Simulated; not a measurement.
# BaRuHo2O5, PBE +U: a self-consistent calculation at fixed positions

Program: an electronic-structure code (development build), plane waves with its own PAW datasets. The cell is a known structure type with other elements put in, at an estimated volume. It was generated, and needn't be a real material.

## Input

Lengths are in Å, energies in eV and positions fractional. Keys for the starting density, mixing and convergence are left out.

```yaml
crystal:
  lattice:
    - [0.0, 5.79581522, 0.0]
    - [3.78528797, 0.0, 0.0]
    - [1.89264449, 2.89790711, -5.69448657]
  atoms:
    - { symbol: Ba, position: [0.0, 0.0, 0.0] }
    - { symbol: Ru, position: [0.5, 0.5, 0.0], spin: 2.0 }
    - { symbol: Ho, position: [0.7029, 0.2029, 0.5942], spin: 4.0 }
    - { symbol: Ho, position: [0.2971, 0.7971, 0.4058], spin: 4.0 }
    - { symbol: O, position: [0.112, 0.352, 0.296] }
    - { symbol: O, position: [0.592, 0.352, 0.296] }
    - { symbol: O, position: [0.888, 0.648, 0.704] }
    - { symbol: O, position: [0.408, 0.648, 0.704] }
    - { symbol: O, position: [0.5, 0.0, 0.0] }
kpoints:
  mp_grid: { grid: [4, 5, 3], shift: [0.0, 0.5, 0.5] }
magnetization:
  spin_polarized: true
scf:
  occupations: { method: cold, width: 0.1141 }
hamiltonian:
  pseudopotentials: { kind: paw }
  xc: pbe
  hubbard:
    projectors: all-electron-ortho-atomic
    sites:
      - { species: Ho, l: f, u_eff: 3.13 }
      - { species: Ru, l: d, u_eff: 1.79 }
    double_counting: amf
basis:
  ecutwfc: 420
```

## Result

- Free energy: -37319.0670 eV per cell, -4146.5630 eV per atom (its zero depends on the PAW datasets)
- Energy extrapolated to zero smearing: -37319.0615 eV per cell
- Valence electrons: 98
- k-points at the start of the run: 31
- Spin: collinear
- Total spin moment of the cell: about 7.9 μB

Electrons near each atom are the smooth valence density's integral over a sphere (radii in Å: Ba 1.40, Ru 1.40, Ho 1.40, O 0.95). The spheres may overlap, only waves up to 11 Å⁻¹ are summed, and the values aren't ionic charges. The spin moments are the program's own, from other spheres that don't overlap.

| Atom | Electrons | Spin moment, μB |
|---|---|---|
| Ba 1 | 7.39 | 0.00 |
| Ru 2 | 15.73 | 0.13 |
| Ho 3 | 19.00 | 3.77 |
| Ho 4 | 19.00 | 3.77 |
| O 5 | 5.67 | 0.00 |
| O 6 | 5.67 | 0.00 |
| O 7 | 5.67 | 0.00 |
| O 8 | 5.67 | 0.00 |
| O 9 | 5.91 | 0.07 |

Long-wave Fourier components of the smooth valence density, as its integral over the cell times exp(-iG·r), in electrons:

| h k l | d, Å | Re | Im |
|---|---|---|---|
| 0 0 1 | 5.694 | -9.97 | 0.00 |
| 1 0 1 | 5.165 | -23.2 | 0.00 |
| 1 0 0 | 5.165 | -23.2 | 0.00 |
| 0 1 0 | 3.592 | -4.72 | 0.00 |
| 0 1 1 | 3.592 | -4.70 | 0.00 |
| 1 0 2 | 3.176 | 11.9 | 0.00 |
| 1 0 -1 | 3.176 | 11.9 | 0.00 |
| 1 1 1 | 3.169 | -17.8 | 0.00 |
| 1 -1 0 | 3.169 | -17.8 | 0.00 |
| 2 0 1 | 2.898 | 25.6 | 0.00 |
| 0 0 2 | 2.847 | 11.8 | 0.00 |
| 1 1 0 | 2.769 | 28.5 | 0.00 |
| 1 1 2 | 2.769 | 28.4 | 0.00 |
| 1 -1 1 | 2.769 | 28.4 | 0.00 |

This state isn't known to be the ground state. An open f shell has many self-consistent states, and a run often ends in a higher one.
